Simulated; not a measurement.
# Ta3Ge6, PBE: a self-consistent calculation at fixed positions

Program: an electronic-structure code (development build), plane waves with its own PAW datasets. The cell is strained, with displaced atoms. It was generated, and needn't be a real material.

## Input

Lengths are in Å, energies in eV and positions fractional. Keys for the starting density, mixing and convergence are left out.

```yaml
crystal:
  lattice:
    - [2.466965, 4.447862, 0.02126]
    - [-2.600861, 4.525168, 0.04146]
    - [-0.031169, 0.055873, 7.862634]
  atoms:
    - { symbol: Ta, position: [0.509542, 0.502185, 0.498672] }
    - { symbol: Ta, position: [0.521384, 0.989452, 0.845053] }
    - { symbol: Ta, position: [0.000885, 0.516152, 0.160402] }
    - { symbol: Ge, position: [0.16337, 0.180505, 0.50051] }
    - { symbol: Ge, position: [0.803932, 0.344286, 0.823193] }
    - { symbol: Ge, position: [0.664459, 0.158121, 0.175406] }
    - { symbol: Ge, position: [0.841915, 0.844861, 0.499034] }
    - { symbol: Ge, position: [0.154004, 0.662832, 0.839869] }
    - { symbol: Ge, position: [0.345006, 0.813944, 0.164048] }
kpoints:
  mp_grid: { grid: [4, 4, 3], shift: [0.5, 0.0, 0.5] }
magnetization:
  spin_polarized: false
scf:
  occupations: { method: fermi_dirac }
  lower_state_search: "off"
hamiltonian:
  pseudopotentials: { kind: paw }
  xc: pbe
basis:
  ecutwfc: 420
```

## Result

- Free energy: -55565.4181 eV per cell, -6173.9353 eV per atom (its zero depends on the PAW datasets)
- Energy extrapolated to zero smearing: -55565.3296 eV per cell
- Valence electrons: 123
- k-points at the start of the run: 24
- Spin: not polarised

Electrons near each atom are the smooth valence density's integral over a sphere (radii in Å: Ta 1.40, Ge 1.40). The spheres may overlap, only waves up to 11 Å⁻¹ are summed, and the values aren't ionic charges.

| Atom | Electrons |
|---|---|
| Ta 1 | 10.90 |
| Ta 2 | 10.89 |
| Ta 3 | 10.91 |
| Ge 4 | 12.79 |
| Ge 5 | 12.83 |
| Ge 6 | 12.82 |
| Ge 7 | 12.81 |
| Ge 8 | 12.86 |
| Ge 9 | 12.84 |

Long-wave Fourier components of the smooth valence density, as its integral over the cell times exp(-iG·r), in electrons:

| h k l | d, Å | Re | Im |
|---|---|---|---|
| 0 0 1 | 7.862 | 0.41 | -0.47 |
| 1 1 0 | 4.485 | 2.88 | 3.95 |
| 0 1 0 | 4.469 | 0.53 | 2.02 |
| 1 0 0 | 4.355 | 1.22 | 3.28 |
| 0 0 2 | 3.931 | 0.69 | 0.57 |
| 1 1 1 | 3.919 | 3.97 | 1.94 |
| 0 1 1 | 3.908 | -1.93 | -1.74 |
| 1 1 -1 | 3.872 | 2.69 | 1.29 |
| 0 1 -1 | 3.862 | -4.09 | 8.89 |
| 1 0 1 | 3.810 | -6.18 | 4.66 |
| 1 0 -1 | 3.809 | -2.38 | -5.36 |
| 1 1 2 | 2.977 | -9.56 | -0.43 |
| 0 1 2 | 2.972 | 4.22 | -3.83 |
| 1 1 -2 | 2.936 | -5.80 | -0.42 |

This state isn't known to be the ground state.
